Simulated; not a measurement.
# Fe2F4, a composed functional: a self-consistent calculation at fixed positions

Program: an electronic-structure code (development build), plane waves with its own PAW datasets. The cell is a known structure type with other elements put in, at an estimated volume. It was generated, and needn't be a real material.

## Input

Lengths are in Å, energies in eV and positions fractional. Keys for the starting density, mixing and convergence are left out.

```yaml
crystal:
  lattice:
    - [4.780929, 0.0, 0.0]
    - [0.0, 4.780929, 0.0]
    - [0.0, 0.0, 3.247614]
  atoms:
    - { symbol: Fe, position: [0.0, 0.0, 0.0], spin: 4.0 }
    - { symbol: Fe, position: [0.5, 0.5, 0.5], spin: -4.0 }
    - { symbol: F, position: [0.3053, 0.3053, 0.0] }
    - { symbol: F, position: [0.1947, 0.8053, 0.5] }
    - { symbol: F, position: [0.6947, 0.6947, 0.0] }
    - { symbol: F, position: [0.8053, 0.1947, 0.5] }
kpoints:
  mp_grid: { grid: [4, 4, 6], shift: [0, 0, 0] }
magnetization:
  spin_polarized: true
scf:
  occupations: { method: gaussian, width: 0.2588 }
hamiltonian:
  pseudopotentials: { kind: paw }
  xc: { exchange: pbesol, correlation: pbesol, exx: { coeff: 0.228 } }
basis:
  ecutwfc: 420
```

## Result

- Free energy: -12124.9679 eV per cell, -2020.8280 eV per atom (its zero depends on the PAW datasets)
- Energy extrapolated to zero smearing: -12124.9679 eV per cell
- Valence electrons: 60
- k-points at the start of the run: 28
- Spin: collinear
- Total spin moment of the cell: about 0.0 μB

Electrons near each atom are the smooth valence density's integral over a sphere (radii in Å: Fe 1.40, F 0.96). The spheres may overlap, only waves up to 11 Å⁻¹ are summed, and the values aren't ionic charges. The spin moments are the program's own, from other spheres that don't overlap.

| Atom | Electrons | Spin moment, μB |
|---|---|---|
| Fe 1 | 15.29 | 3.49 |
| Fe 2 | 15.29 | -3.49 |
| F 3 | 6.76 | -0.02 |
| F 4 | 6.76 | 0.02 |
| F 5 | 6.76 | -0.02 |
| F 6 | 6.76 | 0.02 |

Long-wave Fourier components of the smooth valence density, as its integral over the cell times exp(-iG·r), in electrons:

| h k l | d, Å | Re | Im |
|---|---|---|---|
| 1 1 0 | 3.381 | 26.6 | 0.00 |
| 1 -1 0 | 3.381 | 26.6 | 0.00 |
| 0 1 1 | 2.686 | 14.2 | 0.00 |
| 0 1 -1 | 2.686 | 14.2 | 0.00 |
| 1 0 1 | 2.686 | 14.2 | 0.00 |
| 1 0 -1 | 2.686 | 14.2 | 0.00 |
| 0 2 0 | 2.390 | 5.19 | 0.00 |
| 2 0 0 | 2.390 | 5.19 | 0.00 |
| 1 1 1 | 2.342 | -16.3 | 0.00 |
| 1 1 -1 | 2.342 | -16.3 | 0.00 |
| 1 -1 1 | 2.342 | 16.3 | 0.00 |
| 1 -1 -1 | 2.342 | 16.3 | 0.00 |
| 1 2 0 | 2.138 | 10.6 | 0.00 |
| 1 -2 0 | 2.138 | -10.6 | 0.00 |

This state isn't known to be the ground state.
